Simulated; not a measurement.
# OSc, PBE: a self-consistent calculation at fixed positions

Program: an electronic-structure code (development build), plane waves with its own PAW datasets. The cell is a known structure type with other elements put in, then strained and with its atoms displaced. It was generated, and needn't be a real material.

## Input

Lengths are in Å, energies in eV and positions fractional. Keys for the starting density, mixing and convergence are left out.

```yaml
crystal:
  lattice:
    - [0.000831, 2.427161, 2.426319]
    - [2.40178, 0.031076, 2.396074]
    - [2.369364, 2.3645, 0.063492]
  atoms:
    - { symbol: O, position: [0.945227, 0.042705, 0.994055] }
    - { symbol: Sc, position: [0.564161, 0.537072, 0.460749] }
kpoints:
  mp_grid: { grid: [6, 7, 7], shift: [0.5, 0.5, 0.0] }
magnetization:
  spin_polarized: false
scf:
  occupations: { method: fermi_dirac }
  lower_state_search: "off"
hamiltonian:
  pseudopotentials: { kind: paw }
  xc: pbe
basis:
  ecutwfc: 420
```

## Result

- Free energy: -2705.9587 eV per cell, -1352.9793 eV per atom (its zero depends on the PAW datasets)
- Energy extrapolated to zero smearing: -2705.9347 eV per cell
- Valence electrons: 17
- k-points at the start of the run: 147
- Spin: not polarised

Electrons near each atom are the smooth valence density's integral over a sphere (radii in Å: O 0.95, Sc 1.40). The spheres may overlap, only waves up to 11 Å⁻¹ are summed, and the values aren't ionic charges.

| Atom | Electrons |
|---|---|
| O 1 | 5.64 |
| Sc 2 | 9.71 |

Long-wave Fourier components of the smooth valence density, as the integral over the cell of the density times exp(-iG·r), in electrons:

| h k l | d, Å | Re | Im |
|---|---|---|---|
| 1 1 1 | 2.786 | -1.28 | 2.78 |
| 1 0 0 | 2.785 | -1.47 | 3.82 |
| 0 1 0 | 2.738 | -1.66 | 0.23 |
| 0 0 1 | 2.689 | -1.44 | -1.27 |
| 0 1 1 | 2.385 | 8.73 | -0.78 |
| 1 0 1 | 2.379 | 8.48 | 0.58 |
| 1 1 0 | 2.378 | 7.80 | -2.75 |
| 2 1 1 | 1.716 | 4.35 | -1.23 |
| 1 2 1 | 1.696 | 4.81 | -2.17 |
| 1 -1 0 | 1.696 | 4.96 | 0.80 |
| 1 1 2 | 1.673 | 5.22 | -0.09 |
| 1 0 -1 | 1.672 | 4.54 | -1.15 |
| 0 1 -1 | 1.649 | 4.67 | -2.00 |
| 2 0 1 | 1.454 | -0.69 | 2.25 |

This state isn't known to be the ground state.
